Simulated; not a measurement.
# Sr4Ru2O8, PBE: a self-consistent calculation at fixed positions

Program: an electronic-structure code (development build), plane waves with its own PAW datasets. The cell matches entry 2001494 of the Crystallography Open Database, at 1.020 times its volume per atom.

## Input

Lengths are in Å, energies in eV and positions fractional. Keys for the starting density, mixing and convergence are left out.

```yaml
crystal:
  lattice:
    - [0.0, 0.0, 12.83129701]
    - [3.89529426, 0.0, 0.0]
    - [0.0, 3.89529426, 0.0]
  atoms:
    - { symbol: Sr, position: [0.1468, 0.0, 0.0] }
    - { symbol: Sr, position: [0.6468, 0.5, 0.5] }
    - { symbol: Sr, position: [0.3532, 0.5, 0.5] }
    - { symbol: Sr, position: [0.8532, 0.0, 0.0] }
    - { symbol: Ru, position: [0.0, 0.5, 0.5], spin: 2.0 }
    - { symbol: Ru, position: [0.5, 0.0, 0.0], spin: 2.0 }
    - { symbol: O, position: [0.0, 0.0, 0.5] }
    - { symbol: O, position: [0.5, 0.5, 0.0] }
    - { symbol: O, position: [0.0, 0.5, 0.0] }
    - { symbol: O, position: [0.5, 0.0, 0.5] }
    - { symbol: O, position: [0.3389, 0.0, 0.0] }
    - { symbol: O, position: [0.8389, 0.5, 0.5] }
    - { symbol: O, position: [0.1611, 0.5, 0.5] }
    - { symbol: O, position: [0.6611, 0.0, 0.0] }
kpoints:
  mp_grid: { grid: [2, 5, 5], shift: [0.5, 0.0, 0.0] }
magnetization:
  spin_polarized: true
scf:
  occupations: { method: methfessel_paxton, width: 0.024 }
hamiltonian:
  pseudopotentials: { kind: paw }
  xc: pbe
basis:
  ecutwfc: 420
```

## Result

- Free energy: -30483.2574 eV per cell, -2177.3755 eV per atom (its zero depends on the PAW datasets)
- Energy extrapolated to zero smearing: -30483.2571 eV per cell
- Valence electrons: 120
- k-points at the start of the run: 6
- Spin: collinear
- Total spin moment of the cell: about 1.8 μB

Electrons near each atom are the smooth valence density's integral over a sphere (radii in Å: Sr 1.40, Ru 1.40, O 0.95). The spheres may overlap, only waves up to 11 Å⁻¹ are summed, and the values aren't ionic charges. The spin moments are the program's own, from other spheres that don't overlap.

| Atom | Electrons | Spin moment, μB |
|---|---|---|
| Sr 1 | 8.08 | 0.00 |
| Sr 2 | 8.08 | 0.00 |
| Sr 3 | 8.08 | 0.00 |
| Sr 4 | 8.08 | 0.00 |
| Ru 5 | 15.82 | 0.47 |
| Ru 6 | 15.82 | 0.47 |
| O 7 | 5.75 | 0.11 |
| O 8 | 5.75 | 0.11 |
| O 9 | 5.75 | 0.11 |
| O 10 | 5.75 | 0.11 |
| O 11 | 5.63 | -0.01 |
| O 12 | 5.63 | -0.01 |
| O 13 | 5.63 | -0.01 |
| O 14 | 5.63 | -0.01 |

Long-wave Fourier components of the smooth valence density, as its integral over the cell times exp(-iG·r), in electrons:

| h k l | d, Å | Re | Im |
|---|---|---|---|
| 2 0 0 | 6.416 | 31.9 | 0.00 |
| 1 0 1 | 3.727 | -19.0 | 0.00 |
| 1 0 -1 | 3.727 | -19.0 | 0.00 |
| 1 1 0 | 3.727 | -19.0 | 0.00 |
| 1 -1 0 | 3.727 | -19.0 | 0.00 |
| 4 0 0 | 3.208 | 9.69 | 0.00 |
| 3 0 1 | 2.880 | -17.1 | 0.00 |
| 3 0 -1 | 2.880 | -17.1 | 0.00 |
| 3 1 0 | 2.880 | -17.1 | 0.00 |
| 3 -1 0 | 2.880 | -17.1 | 0.00 |
| 0 1 1 | 2.754 | 34.5 | 0.00 |
| 0 1 -1 | 2.754 | 34.5 | 0.00 |
| 2 1 1 | 2.531 | -10.8 | 0.00 |
| 2 1 -1 | 2.531 | -10.8 | 0.00 |

This state isn't known to be the ground state.
